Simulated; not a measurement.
# Ba3In2Zn2O5, revPBE: a self-consistent calculation at fixed positions

Program: an electronic-structure code (development build), plane waves with its own PAW datasets. The cell is a known structure type with other elements put in, then strained and with its atoms displaced. It was generated, and needn't be a real material.

## Input

Lengths are in Å, energies in eV and positions fractional. Keys for the starting density, mixing and convergence are left out.

```yaml
crystal:
  lattice:
    - [-0.075424, 4.170658, 0.009555]
    - [4.187771, -0.075424, 0.093459]
    - [1.772198, 2.018585, -12.766655]
  atoms:
    - { symbol: Ba, position: [0.492792, 0.516661, 0.985931] }
    - { symbol: Ba, position: [0.365686, 0.366709, 0.307782] }
    - { symbol: Ba, position: [0.676239, 0.66079, 0.686889] }
    - { symbol: In, position: [0.046925, 0.09609, 0.841037] }
    - { symbol: In, position: [0.914423, 0.839427, 0.161684] }
    - { symbol: Zn, position: [0.264039, 0.214849, 0.597097] }
    - { symbol: Zn, position: [0.809026, 0.788307, 0.402898] }
    - { symbol: O, position: [0.611625, 0.109858, 0.819526] }
    - { symbol: O, position: [0.089747, 0.578773, 0.808651] }
    - { symbol: O, position: [0.45721, 0.917148, 0.168468] }
    - { symbol: O, position: [0.908225, 0.430235, 0.18425] }
    - { symbol: O, position: [0.956513, 0.01085, 0.002803] }
kpoints:
  mp_grid: { grid: [5, 4, 2], shift: [0.5, 0.5, 0.0] }
magnetization:
  spin_polarized: false
scf:
  occupations: { method: fermi_dirac }
  lower_state_search: "off"
hamiltonian:
  pseudopotentials: { kind: paw }
  xc: revpbe
basis:
  ecutwfc: 420
```

## Result

- Free energy: -38567.0777 eV per cell, -3213.9231 eV per atom (its zero depends on the PAW datasets)
- Energy extrapolated to zero smearing: -38567.0030 eV per cell
- Valence electrons: 110
- k-points at the start of the run: 20
- Spin: not polarised

Electrons near each atom are the smooth valence density's integral over a sphere (radii in Å: Ba 1.40, In 1.40, Zn 1.40, O 0.95). The spheres may overlap, only waves up to 11 Å⁻¹ are summed, and the values aren't ionic charges.

| Atom | Electrons |
|---|---|
| Ba 1 | 7.36 |
| Ba 2 | 7.48 |
| Ba 3 | 7.49 |
| In 4 | 12.06 |
| In 5 | 12.56 |
| Zn 6 | 11.05 |
| Zn 7 | 11.05 |
| O 8 | 5.75 |
| O 9 | 5.70 |
| O 10 | 5.70 |
| O 11 | 5.86 |
| O 12 | 5.69 |

Long-wave Fourier components of the smooth valence density, as its integral over the cell times exp(-iG·r), in electrons:

| h k l | d, Å | Re | Im |
|---|---|---|---|
| 0 0 1 | 12.809 | 12.4 | 0.78 |
| 0 0 2 | 6.404 | -14.8 | 0.02 |
| 0 0 3 | 4.269 | -13.3 | 0.34 |
| 0 1 0 | 4.157 | 9.79 | 2.86 |
| 1 0 0 | 4.118 | 13.1 | 5.48 |
| 1 0 1 | 4.111 | 17.9 | 2.83 |
| 0 1 1 | 4.099 | 20.8 | 3.07 |
| 0 1 -1 | 3.824 | -8.97 | -0.95 |
| 1 0 -1 | 3.755 | -2.20 | 3.54 |
| 1 0 2 | 3.737 | -7.78 | 2.65 |
| 0 1 2 | 3.692 | 3.24 | -0.05 |
| 0 1 -2 | 3.313 | 2.85 | -1.69 |
| 1 0 -2 | 3.243 | 2.96 | -5.51 |
| 1 0 3 | 3.224 | 2.60 | -6.89 |

This state isn't known to be the ground state.
